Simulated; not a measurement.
# Si4Pt4Th2, PBE: a self-consistent calculation at fixed positions

Program: an electronic-structure code (development build), plane waves with its own PAW datasets. The cell is strained, with displaced atoms. It was generated, and needn't be a real material.

## Input

Lengths are in Å, energies in eV and positions fractional. Keys for the starting density, mixing and convergence are left out.

```yaml
crystal:
  lattice:
    - [-2.145183, 6.319257, 4.895615]
    - [4.212611, -0.022189, -0.004866]
    - [2.100806, 2.096834, -4.902409]
  atoms:
    - { symbol: Si, position: [0.179232, 0.412076, 0.43515] }
    - { symbol: Si, position: [0.668508, 0.346254, 0.91198] }
    - { symbol: Si, position: [0.323689, 0.663349, 0.058775] }
    - { symbol: Si, position: [0.816601, 0.591016, 0.568613] }
    - { symbol: Pt, position: [0.370192, 0.278471, 0.805735] }
    - { symbol: Pt, position: [0.852358, 0.262294, 0.385281] }
    - { symbol: Pt, position: [0.107273, 0.740279, 0.600419] }
    - { symbol: Pt, position: [0.639746, 0.699681, 0.184655] }
    - { symbol: Th, position: [0.976247, 0.970272, 0.029438] }
    - { symbol: Th, position: [0.526071, 0.995193, 0.524282] }
kpoints:
  mp_grid: { grid: [3, 5, 4], shift: [0.0, 0.0, 0.5] }
magnetization:
  spin_polarized: false
scf:
  occupations: { method: fermi_dirac }
  lower_state_search: "off"
hamiltonian:
  pseudopotentials: { kind: paw }
  xc: pbe
basis:
  ecutwfc: 420
```

## Result

- Free energy: -79109.6177 eV per cell, -7910.9618 eV per atom (its zero depends on the PAW datasets)
- Energy extrapolated to zero smearing: -79109.5435 eV per cell
- Valence electrons: 112
- k-points at the start of the run: 30
- Spin: not polarised

Electrons near each atom are the smooth valence density's integral over a sphere (radii in Å: Si 1.40, Pt 1.40, Th 1.40). The spheres may overlap, only waves up to 11 Å⁻¹ are summed, and the values aren't ionic charges.

| Atom | Electrons |
|---|---|
| Si 1 | 4.25 |
| Si 2 | 3.90 |
| Si 3 | 3.53 |
| Si 4 | 4.77 |
| Pt 5 | 17.44 |
| Pt 6 | 17.52 |
| Pt 7 | 17.40 |
| Pt 8 | 17.50 |
| Th 9 | 8.58 |
| Th 10 | 8.67 |

Long-wave Fourier components of the smooth valence density, as its integral over the cell times exp(-iG·r), in electrons:

| h k l | d, Å | Re | Im |
|---|---|---|---|
| 1 0 0 | 7.728 | 0.61 | 6.69 |
| 0 0 1 | 5.164 | -12.5 | -0.44 |
| 1 0 -1 | 4.898 | -42.1 | 1.76 |
| 1 -1 -1 | 3.873 | 9.13 | 1.48 |
| 1 0 1 | 3.869 | 14.9 | -2.90 |
| 0 1 0 | 3.867 | -1.97 | 0.93 |
| 2 0 0 | 3.864 | 2.52 | -0.37 |
| 1 -1 0 | 3.713 | 2.07 | -4.19 |
| 0 1 1 | 3.686 | 7.71 | 2.11 |
| 2 0 -1 | 3.550 | 6.71 | -1.53 |
| 2 -1 -1 | 3.275 | 3.01 | 8.94 |
| 1 1 0 | 3.249 | 2.50 | 3.46 |
| 2 -1 0 | 2.993 | -29.5 | -3.64 |
| 1 1 1 | 2.962 | -30.8 | -5.24 |

This state isn't known to be the ground state.
